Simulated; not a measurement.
# La2Cu2Sb4, r2SCAN +U: a self-consistent calculation at fixed positions

Program: an electronic-structure code (development build), plane waves with its own PAW datasets. The cell is a known structure type with other elements put in, then strained and with its atoms displaced. It was generated, and needn't be a real material.

## Input

Lengths are in Å, energies in eV and positions fractional. Keys for the starting density, mixing and convergence are left out.

```yaml
crystal:
  lattice:
    - [4.144617, -0.0051, -0.022593]
    - [-0.0051, 4.147731, 0.094721]
    - [-0.052485, 0.220048, 10.318775]
  atoms:
    - { symbol: La, position: [0.288567, 0.32187, 0.715919] }
    - { symbol: La, position: [0.806868, 0.735209, 0.281639] }
    - { symbol: Cu, position: [0.751262, 0.22223, 0.011122] }
    - { symbol: Cu, position: [0.26627, 0.830452, 0.008594] }
    - { symbol: Sb, position: [0.763154, 0.292089, 0.507746] }
    - { symbol: Sb, position: [0.202235, 0.75615, 0.523513] }
    - { symbol: Sb, position: [0.282641, 0.23997, 0.123535] }
    - { symbol: Sb, position: [0.677282, 0.766673, 0.854499] }
kpoints:
  mp_grid: { grid: [4, 4, 2], shift: [0.0, 0.0, 0.0] }
magnetization:
  spin_polarized: false
scf:
  occupations: { method: fermi_dirac }
  lower_state_search: "off"
hamiltonian:
  pseudopotentials: { kind: paw }
  xc: r2scan
  hubbard:
    projectors: all-electron-ortho-atomic
    sites: [{ species: La, l: f, u_eff: 2.91 }]
basis:
  ecutwfc: 500
```

## Result

- Free energy: -51788.7128 eV per cell, -6473.5891 eV per atom (its zero depends on the PAW datasets)
- Energy extrapolated to zero smearing: -51788.6691 eV per cell
- Valence electrons: 120
- k-points at the start of the run: 20
- Spin: not polarised

Electrons near each atom are the smooth valence density's integral over a sphere (radii in Å: La 1.40, Cu 1.40, Sb 1.40). The spheres may overlap, only waves up to 11 Å⁻¹ are summed, and the values aren't ionic charges.

| Atom | Electrons |
|---|---|
| La 1 | 8.53 |
| La 2 | 8.26 |
| Cu 3 | 18.97 |
| Cu 4 | 19.17 |
| Sb 5 | 13.48 |
| Sb 6 | 13.53 |
| Sb 7 | 13.73 |
| Sb 8 | 13.42 |

Eigenvalues of the Hubbard occupation matrices (for one spin):

- La 1 4f: 0.01 0.01 0.01 0.01 0.01 0.01 0.02
- La 2 4f: 0.00 0.00 0.01 0.01 0.01 0.01 0.02

Long-wave Fourier components of the smooth valence density, as the integral over the cell of the density times exp(-iG·r), in electrons:

| h k l | d, Å | Re | Im |
|---|---|---|---|
| 0 0 1 | 10.311 | 23.5 | 1.79 |
| 0 0 2 | 5.155 | 41.4 | -9.64 |
| 0 1 0 | 4.145 | 6.90 | -0.94 |
| 1 0 0 | 4.144 | -3.88 | -0.65 |
| 0 1 1 | 3.906 | 8.10 | -5.41 |
| 1 0 -1 | 3.859 | -6.97 | 3.06 |
| 1 0 1 | 3.832 | -13.1 | -6.85 |
| 0 1 -1 | 3.788 | 21.4 | -0.93 |
| 0 0 3 | 3.437 | 1.51 | -3.39 |
| 0 1 2 | 3.302 | -11.4 | -4.67 |
| 1 0 -2 | 3.247 | 24.9 | 0.33 |
| 1 0 2 | 3.214 | -19.4 | -3.19 |
| 0 1 -2 | 3.163 | 29.9 | -4.53 |
| 1 -1 0 | 2.934 | -21.4 | -6.13 |

This state isn't known to be the ground state.
